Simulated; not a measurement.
# Ti4Gd4Si4, PBE: a self-consistent calculation at fixed positions

Program: an electronic-structure code (development build), plane waves with its own PAW datasets. The cell is a crystal's, with a point defect. It was generated, and needn't be a real material.

## Input

Lengths are in Å, energies in eV and positions fractional. Keys for the starting density, mixing and convergence are left out.

```yaml
crystal:
  lattice:
    - [8.024914, -0.085706, 0.047388]
    - [-0.042853, 4.057833, -0.030582]
    - [0.044741, -0.057748, 7.651991]
  atoms:
    - { symbol: Ti, position: [0.375281, 0.245272, 0.003739] }
    - { symbol: Ti, position: [0.877778, 0.247712, 0.010007] }
    - { symbol: Ti, position: [0.119856, 0.750559, 0.00084] }
    - { symbol: Gd, position: [0.611098, 0.739555, 0.001108] }
    - { symbol: Gd, position: [0.121191, 0.254533, 0.641143] }
    - { symbol: Gd, position: [0.620437, 0.245377, 0.646293] }
    - { symbol: Gd, position: [0.378884, 0.734439, 0.348317] }
    - { symbol: Ti, position: [0.877095, 0.75995, 0.345064] }
    - { symbol: Si, position: [0.13041, 0.217569, 0.232709] }
    - { symbol: Si, position: [0.62215, 0.26062, 0.248412] }
    - { symbol: Si, position: [0.374096, 0.756002, 0.754085] }
    - { symbol: Si, position: [0.871855, 0.750127, 0.751588] }
kpoints:
  mp_grid: { grid: [3, 5, 3], shift: [0.0, 0.0, 0.0] }
magnetization:
  spin_polarized: false
scf:
  occupations: { method: fermi_dirac }
  lower_state_search: "off"
hamiltonian:
  pseudopotentials: { kind: paw }
  xc: pbe
basis:
  ecutwfc: 420
```

## Result

- Free energy: -49848.0282 eV per cell, -4154.0024 eV per atom (its zero depends on the PAW datasets)
- Energy extrapolated to zero smearing: -49846.3940 eV per cell
- Valence electrons: 136
- k-points at the start of the run: 23
- Spin: not polarised

Electrons near each atom are the smooth valence density's integral over a sphere (radii in Å: Ti 1.40, Gd 1.40, Si 1.40). The spheres may overlap, only waves up to 11 Å⁻¹ are summed, and the values aren't ionic charges.

| Atom | Electrons |
|---|---|
| Ti 1 | 11.00 |
| Ti 2 | 10.87 |
| Ti 3 | 10.89 |
| Gd 4 | 16.28 |
| Gd 5 | 15.86 |
| Gd 6 | 15.90 |
| Gd 7 | 15.93 |
| Ti 8 | 10.48 |
| Si 9 | 3.42 |
| Si 10 | 3.46 |
| Si 11 | 3.47 |
| Si 12 | 3.38 |

Long-wave Fourier components of the smooth valence density, as its integral over the cell times exp(-iG·r), in electrons:

| h k l | d, Å | Re | Im |
|---|---|---|---|
| 1 0 0 | 8.023 | -8.63 | -0.88 |
| 0 0 1 | 7.651 | 14.0 | 2.15 |
| 1 0 1 | 5.569 | -4.46 | 7.07 |
| 1 0 -1 | 5.505 | 0.68 | 2.20 |
| 0 1 0 | 4.057 | -0.75 | 0.02 |
| 2 0 0 | 4.012 | 5.25 | -8.02 |
| 0 0 2 | 3.825 | 17.5 | -6.74 |
| 1 -1 0 | 3.651 | 1.33 | 6.69 |
| 0 1 -1 | 3.606 | -28.2 | 6.70 |
| 1 1 0 | 3.590 | 1.82 | -5.37 |
| 2 0 1 | 3.570 | 31.0 | -0.14 |
| 0 1 1 | 3.562 | 28.1 | 7.41 |
| 2 0 -1 | 3.536 | -27.6 | -0.71 |
| 1 0 2 | 3.469 | 0.91 | -1.46 |

This state isn't known to be the ground state.
